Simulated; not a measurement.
# Ir4Dy4Si4, r2SCAN: a self-consistent calculation at fixed positions

Program: an electronic-structure code (development build), plane waves with its own PAW datasets. The cell matches entry 1526723 of the Crystallography Open Database, at 1.020 times its volume per atom.

## Input

Lengths are in Å, energies in eV and positions fractional. Keys for the starting density, mixing and convergence are left out.

```yaml
crystal:
  lattice:
    - [6.862766, 0.0, 0.0]
    - [0.0, 4.221235, 0.0]
    - [0.0, 0.0, 7.488667]
  atoms:
    - { symbol: Ir, position: [0.1599, 0.25, 0.0624] }
    - { symbol: Ir, position: [0.3401, 0.75, 0.5624] }
    - { symbol: Ir, position: [0.6599, 0.25, 0.4376] }
    - { symbol: Ir, position: [0.8401, 0.75, 0.9376] }
    - { symbol: Dy, position: [0.0044, 0.25, 0.685] }
    - { symbol: Dy, position: [0.4956, 0.75, 0.185] }
    - { symbol: Dy, position: [0.5044, 0.25, 0.815] }
    - { symbol: Dy, position: [0.9956, 0.75, 0.315] }
    - { symbol: Si, position: [0.2627, 0.25, 0.3656] }
    - { symbol: Si, position: [0.2373, 0.75, 0.8656] }
    - { symbol: Si, position: [0.7627, 0.25, 0.1344] }
    - { symbol: Si, position: [0.7373, 0.75, 0.6344] }
kpoints:
  mp_grid: { grid: [3, 4, 3], shift: [0.5, 0.0, 0.0] }
magnetization:
  spin_polarized: false
scf:
  occupations: { method: methfessel_paxton, width: 0.0642 }
hamiltonian:
  pseudopotentials: { kind: paw }
  xc: r2scan
basis:
  ecutwfc: 500
```

## Result

- Free energy: -92815.0851 eV per cell, -7734.5904 eV per atom (its zero depends on the PAW datasets)
- Energy extrapolated to zero smearing: -92815.0875 eV per cell
- Valence electrons: 164
- k-points at the start of the run: 19 (the crystal's symmetry wasn't imposed)
- Spin: not polarised

Electrons near each atom are the smooth valence density's integral over a sphere (radii in Å: Ir 1.40, Dy 1.40, Si 1.40). The spheres may overlap, only waves up to 11 Å⁻¹ are summed, and the values aren't ionic charges.

| Atom | Electrons |
|---|---|
| Ir 1 | 16.06 |
| Ir 2 | 16.06 |
| Ir 3 | 16.06 |
| Ir 4 | 16.06 |
| Dy 5 | 17.97 |
| Dy 6 | 17.97 |
| Dy 7 | 17.97 |
| Dy 8 | 17.97 |
| Si 9 | 3.63 |
| Si 10 | 3.63 |
| Si 11 | 3.63 |
| Si 12 | 3.63 |

Long-wave Fourier components of the smooth valence density, as its integral over the cell times exp(-iG·r), in electrons:

| h k l | d, Å | Re | Im |
|---|---|---|---|
| 1 0 1 | 5.059 | 1.95 | 0.00 |
| 1 0 -1 | 5.059 | 1.95 | 0.00 |
| 0 0 2 | 3.744 | -6.64 | 0.00 |
| 0 1 1 | 3.677 | 29.3 | 0.00 |
| 0 1 -1 | 3.677 | -29.3 | 0.00 |
| 2 0 0 | 3.431 | 29.7 | 0.00 |
| 1 0 2 | 3.287 | -21.7 | 0.00 |
| 1 0 -2 | 3.287 | 21.7 | 0.00 |
| 1 1 1 | 3.241 | -29.5 | 0.00 |
| 1 1 -1 | 3.241 | -29.5 | 0.00 |
| 1 -1 1 | 3.241 | 29.5 | 0.00 |
| 1 -1 -1 | 3.241 | 29.5 | 0.00 |
| 2 0 1 | 3.119 | -11.2 | 0.00 |
| 2 0 -1 | 3.119 | 11.2 | 0.00 |

This state isn't known to be the ground state.
